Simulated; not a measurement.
# Mg6Ce2, PBE: a self-consistent calculation at fixed positions

Program: an electronic-structure code (development build), plane waves with its own PAW datasets. The cell is strained, with displaced atoms. It was generated, and needn't be a real material.

## Input

Lengths are in Å, energies in eV and positions fractional. Keys for the starting density, mixing and convergence are left out.

```yaml
crystal:
  lattice:
    - [-3.729439, 7.39313, 3.666127]
    - [3.733385, -0.009839, 3.68975]
    - [3.732261, 3.702334, -0.008716]
  atoms:
    - { symbol: Mg, position: [0.144045, 0.37168, 0.303647] }
    - { symbol: Mg, position: [0.639829, 0.945907, 0.195917] }
    - { symbol: Mg, position: [0.37483, 0.097627, 0.765294] }
    - { symbol: Mg, position: [0.878364, 0.633039, 0.725761] }
    - { symbol: Mg, position: [0.257218, 0.757393, 0.518532] }
    - { symbol: Mg, position: [0.750769, 0.280123, 0.460179] }
    - { symbol: Ce, position: [0.001515, 0.018152, 0.992233], spin: 1.0 }
    - { symbol: Ce, position: [0.536348, 0.52215, 0.98196], spin: -1.0 }
kpoints:
  mp_grid: { grid: [2, 4, 4], shift: [0.5, 0.0, 0.5] }
magnetization:
  spin_polarized: true
scf:
  occupations: { method: fermi_dirac }
hamiltonian:
  pseudopotentials: { kind: paw }
  xc: pbe
basis:
  ecutwfc: 420
```

## Result

- Free energy: -24693.9276 eV per cell, -3086.7409 eV per atom (its zero depends on the PAW datasets)
- Energy extrapolated to zero smearing: -24693.6862 eV per cell
- Valence electrons: 84
- k-points at the start of the run: 16
- Spin: collinear
- Total spin moment of the cell: about 0.0 μB

Electrons near each atom are the smooth valence density's integral over a sphere (radii in Å: Mg 1.40, Ce 1.40). The spheres may overlap, only waves up to 11 Å⁻¹ are summed, and the values aren't ionic charges. The spin moments are the program's own, from other spheres that don't overlap.

| Atom | Electrons | Spin moment, μB |
|---|---|---|
| Mg 1 | 8.93 | 0.01 |
| Mg 2 | 9.01 | 0.00 |
| Mg 3 | 8.91 | 0.00 |
| Mg 4 | 9.00 | 0.00 |
| Mg 5 | 8.84 | 0.00 |
| Mg 6 | 8.88 | 0.00 |
| Ce 7 | 9.39 | 0.92 |
| Ce 8 | 9.40 | -0.90 |

Long-wave Fourier components of the smooth valence density, as its integral over the cell times exp(-iG·r), in electrons:

| h k l | d, Å | Re | Im |
|---|---|---|---|
| 1 0 0 | 8.542 | -0.16 | 2.01 |
| 0 1 1 | 4.492 | -0.24 | 0.60 |
| 1 0 1 | 4.473 | -1.50 | 4.44 |
| 0 1 0 | 4.462 | 2.15 | -1.52 |
| 1 -1 0 | 4.290 | -4.73 | -1.88 |
| 0 0 1 | 4.288 | -2.15 | 0.91 |
| 1 1 1 | 4.274 | 4.31 | -2.00 |
| 2 0 0 | 4.271 | -5.86 | -2.15 |
| 1 -1 -1 | 3.732 | -3.13 | -0.61 |
| 2 0 1 | 3.702 | -2.58 | 1.28 |
| 1 1 0 | 3.688 | -2.64 | -1.21 |
| 2 -1 0 | 3.412 | 5.71 | 0.54 |
| 1 0 -1 | 3.406 | -6.66 | 4.13 |
| 2 1 1 | 3.384 | 3.50 | -0.07 |

This state isn't known to be the ground state. An open f shell has many self-consistent states, and a run often ends in a higher one.
